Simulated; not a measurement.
# PbS, PBE: a self-consistent calculation at fixed positions

Program: an electronic-structure code (development build), plane waves with its own PAW datasets. The cell is a known structure type with other elements put in, then strained and with its atoms displaced. It was generated, and needn't be a real material.

## Input

Lengths are in Å, energies in eV and positions fractional. Keys for the starting density, mixing and convergence are left out.

```yaml
crystal:
  lattice:
    - [-0.012152, 3.00204, 3.116329]
    - [3.026865, 0.039696, 3.064481]
    - [3.092821, 3.016148, -0.026261]
  atoms:
    - { symbol: Pb, position: [0.998023, 0.069411, 0.939851] }
    - { symbol: S, position: [0.489617, 0.540794, 0.532576] }
kpoints:
  mp_grid: { grid: [5, 5, 5], shift: [0.0, 0.5, 0.5] }
magnetization:
  spin_polarized: false
scf:
  occupations: { method: fermi_dirac }
  lower_state_search: "off"
hamiltonian:
  pseudopotentials: { kind: paw }
  xc: pbe
basis:
  ecutwfc: 420
```

## Result

- Free energy: -12809.5179 eV per cell, -6404.7590 eV per atom (its zero depends on the PAW datasets)
- Energy extrapolated to zero smearing: -12809.5179 eV per cell
- Valence electrons: 20
- k-points at the start of the run: 63
- Spin: not polarised

Electrons near each atom are the smooth valence density's integral over a sphere (radii in Å: Pb 1.40, S 1.32). The spheres may overlap, only waves up to 11 Å⁻¹ are summed, and the values aren't ionic charges.

| Atom | Electrons |
|---|---|
| Pb 1 | 11.84 |
| S 2 | 5.22 |

Long-wave Fourier components of the smooth valence density, as its integral over the cell times exp(-iG·r), in electrons:

| h k l | d, Å | Re | Im |
|---|---|---|---|
| 0 0 1 | 3.564 | 4.75 | 3.88 |
| 1 0 0 | 3.541 | 5.25 | -0.12 |
| 1 1 1 | 3.526 | 5.50 | 0.89 |
| 0 1 0 | 3.464 | 4.51 | -2.75 |
| 1 1 0 | 3.103 | 9.80 | -3.69 |
| 0 1 1 | 3.065 | 10.1 | -1.70 |
| 1 0 1 | 2.989 | 9.48 | 2.40 |
| 1 0 -1 | 2.209 | 5.87 | -1.49 |
| 2 1 1 | 2.162 | 5.91 | -0.53 |
| 1 1 2 | 2.159 | 5.49 | 0.96 |
| 1 2 1 | 2.153 | 5.16 | -2.91 |
| 0 1 -1 | 2.143 | 4.37 | -3.55 |
| 1 -1 0 | 2.121 | 5.22 | 2.36 |
| 2 1 0 | 1.877 | 3.00 | -1.45 |

This state isn't known to be the ground state.
